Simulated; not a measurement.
# Pb3C6Se6, a composed functional: a self-consistent calculation at fixed positions

Program: an electronic-structure code (development build), plane waves with its own PAW datasets. The cell is a known structure type with other elements put in, at an estimated volume, with no exact symmetry. It was generated, and needn't be a real material.

## Input

Lengths are in Å, energies in eV and positions fractional. Keys for the starting density, mixing and convergence are left out.

```yaml
crystal:
  lattice:
    - [9.33576811, 0.04346566, 0.05600018]
    - [-4.63023622, 8.3635335, -0.09467469]
    - [0.02472278, -0.03398904, 4.20812818]
  atoms:
    - { symbol: Pb, position: [0.499528, 0.500021, 0.500166] }
    - { symbol: Pb, position: [0.999169, 0.499506, 0.504212] }
    - { symbol: Pb, position: [0.497093, 0.99837, 0.5078] }
    - { symbol: C, position: [0.910566, 0.822827, 0.000112] }
    - { symbol: C, position: [0.084812, 0.910295, 0.003164] }
    - { symbol: C, position: [0.174346, 0.088815, 0.000211] }
    - { symbol: C, position: [0.087258, 0.176934, 0.995804] }
    - { symbol: C, position: [0.912018, 0.090973, 0.995618] }
    - { symbol: C, position: [0.824933, 0.916743, 0.005027] }
    - { symbol: Se, position: [0.795769, 0.595025, 0.99537] }
    - { symbol: Se, position: [0.206856, 0.795756, 0.003504] }
    - { symbol: Se, position: [0.407756, 0.203129, 0.992144] }
    - { symbol: Se, position: [0.206374, 0.412989, 0.009754] }
    - { symbol: Se, position: [0.797631, 0.205429, 0.998339] }
    - { symbol: Se, position: [0.592483, 0.793981, 0.999174] }
kpoints:
  mp_grid: { grid: [3, 2, 4], shift: [0.5, 0.5, 0.5] }
magnetization:
  spin_polarized: false
scf:
  occupations: { method: fermi_dirac }
  lower_state_search: "off"
hamiltonian:
  pseudopotentials: { kind: paw }
  xc: { exchange: { b88: 0.52, pbe: 0.48 }, correlation: lda }
basis:
  ecutwfc: 420
```

## Result

- Free energy: -70695.0101 eV per cell, -4713.0007 eV per atom (its zero depends on the PAW datasets)
- Energy extrapolated to zero smearing: -70695.0091 eV per cell
- Valence electrons: 162
- k-points at the start of the run: 12
- Spin: not polarised

Electrons near each atom are the smooth valence density's integral over a sphere (radii in Å: Pb 1.40, C 1.06, Se 1.40). The spheres may overlap, only waves up to 11 Å⁻¹ are summed, and the values aren't ionic charges.

| Atom | Electrons |
|---|---|
| Pb 1 | 11.81 |
| Pb 2 | 11.82 |
| Pb 3 | 11.82 |
| C 4 | 4.41 |
| C 5 | 4.34 |
| C 6 | 4.35 |
| C 7 | 4.39 |
| C 8 | 4.44 |
| C 9 | 4.35 |
| Se 10 | 15.21 |
| Se 11 | 15.19 |
| Se 12 | 15.20 |
| Se 13 | 15.13 |
| Se 14 | 15.27 |
| Se 15 | 15.21 |

Long-wave Fourier components of the smooth valence density, as its integral over the cell times exp(-iG·r), in electrons:

| h k l | d, Å | Re | Im |
|---|---|---|---|
| 0 1 0 | 8.384 | -5.10 | 0.65 |
| 1 0 0 | 8.189 | -4.94 | -0.24 |
| 1 -1 0 | 8.124 | -4.70 | 0.46 |
| 1 1 0 | 4.815 | -19.3 | -0.32 |
| 1 -2 0 | 4.776 | -19.4 | -1.07 |
| 2 -1 0 | 4.668 | -19.3 | 1.22 |
| 0 0 1 | 4.207 | 66.2 | 0.89 |
| 0 2 0 | 4.192 | -1.81 | -0.64 |
| 2 0 0 | 4.094 | -2.11 | 1.46 |
| 2 -2 0 | 4.062 | -1.32 | -0.31 |
| 0 1 -1 | 3.785 | 13.6 | -0.25 |
| 1 -1 1 | 3.764 | 15.6 | 0.04 |
| 1 0 1 | 3.746 | 13.0 | -0.74 |
| 1 0 -1 | 3.738 | 15.1 | 1.01 |

This state isn't known to be the ground state.
